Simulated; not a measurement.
# F6ClB, PBEsol: a self-consistent calculation at fixed positions

Program: an electronic-structure code (development build), plane waves with its own PAW datasets. The cell is disordered. It was generated, and needn't be a real material.

## Input

Lengths are in Å, energies in eV and positions fractional. Keys for the starting density, mixing and convergence are left out.

```yaml
crystal:
  lattice:
    - [4.553529, -0.148489, 0.468906]
    - [-0.707318, 5.17664, -0.777596]
    - [0.173948, 0.60177, 4.636014]
  atoms:
    - { symbol: F, position: [0.563621, 0.564916, 0.147123] }
    - { symbol: F, position: [0.308558, 0.252576, 0.44546] }
    - { symbol: F, position: [0.3479, 0.746417, 0.538829] }
    - { symbol: F, position: [0.86615, 0.672388, 0.734621] }
    - { symbol: F, position: [0.958589, 0.459951, 0.321105] }
    - { symbol: F, position: [0.199051, 0.437077, 0.873609] }
    - { symbol: Cl, position: [0.715261, 0.131628, 0.739957] }
    - { symbol: B, position: [0.983143, 0.92722, 0.184339] }
kpoints:
  mp_grid: { grid: [4, 4, 4], shift: [0.0, 0.0, 0.5] }
magnetization:
  spin_polarized: false
scf:
  occupations: { method: fermi_dirac, width: 0.0279 }
hamiltonian:
  pseudopotentials: { kind: paw }
  xc: pbesol
basis:
  ecutwfc: 420
```

## Result

- Free energy: -5991.9274 eV per cell, -748.9909 eV per atom (its zero depends on the PAW datasets)
- Energy extrapolated to zero smearing: -5991.9077 eV per cell
- Valence electrons: 52
- k-points at the start of the run: 32
- Spin: not polarised

Electrons near each atom are the smooth valence density's integral over a sphere (radii in Å: F 0.96, Cl 1.28, B 1.15). The spheres may overlap, only waves up to 11 Å⁻¹ are summed, and the values aren't ionic charges.

| Atom | Electrons |
|---|---|
| F 1 | 6.34 |
| F 2 | 6.37 |
| F 3 | 6.35 |
| F 4 | 6.37 |
| F 5 | 6.36 |
| F 6 | 6.33 |
| Cl 7 | 5.68 |
| B 8 | 1.60 |

Long-wave Fourier components of the smooth valence density, as the integral over the cell of the density times exp(-iG·r), in electrons:

| h k l | d, Å | Re | Im |
|---|---|---|---|
| 0 1 0 | 5.196 | -15.9 | 1.03 |
| 0 0 1 | 4.636 | -6.77 | 2.88 |
| 1 0 0 | 4.466 | 1.13 | -3.15 |
| 1 -1 0 | 3.732 | 0.91 | 3.47 |
| 0 1 -1 | 3.460 | -0.83 | -4.23 |
| 0 1 1 | 3.458 | -6.64 | 4.59 |
| 1 0 1 | 3.452 | -0.63 | 8.10 |
| 1 1 0 | 3.123 | -7.47 | 1.20 |
| 1 -1 1 | 3.078 | 3.43 | -1.09 |
| 1 0 -1 | 3.023 | 2.09 | 3.21 |
| 1 -1 -1 | 2.761 | 7.16 | 5.73 |
| 1 1 1 | 2.708 | -7.05 | 0.04 |
| 0 2 0 | 2.598 | -1.31 | -3.98 |
| 1 1 -1 | 2.486 | 11.3 | 4.70 |

This state isn't known to be the ground state.
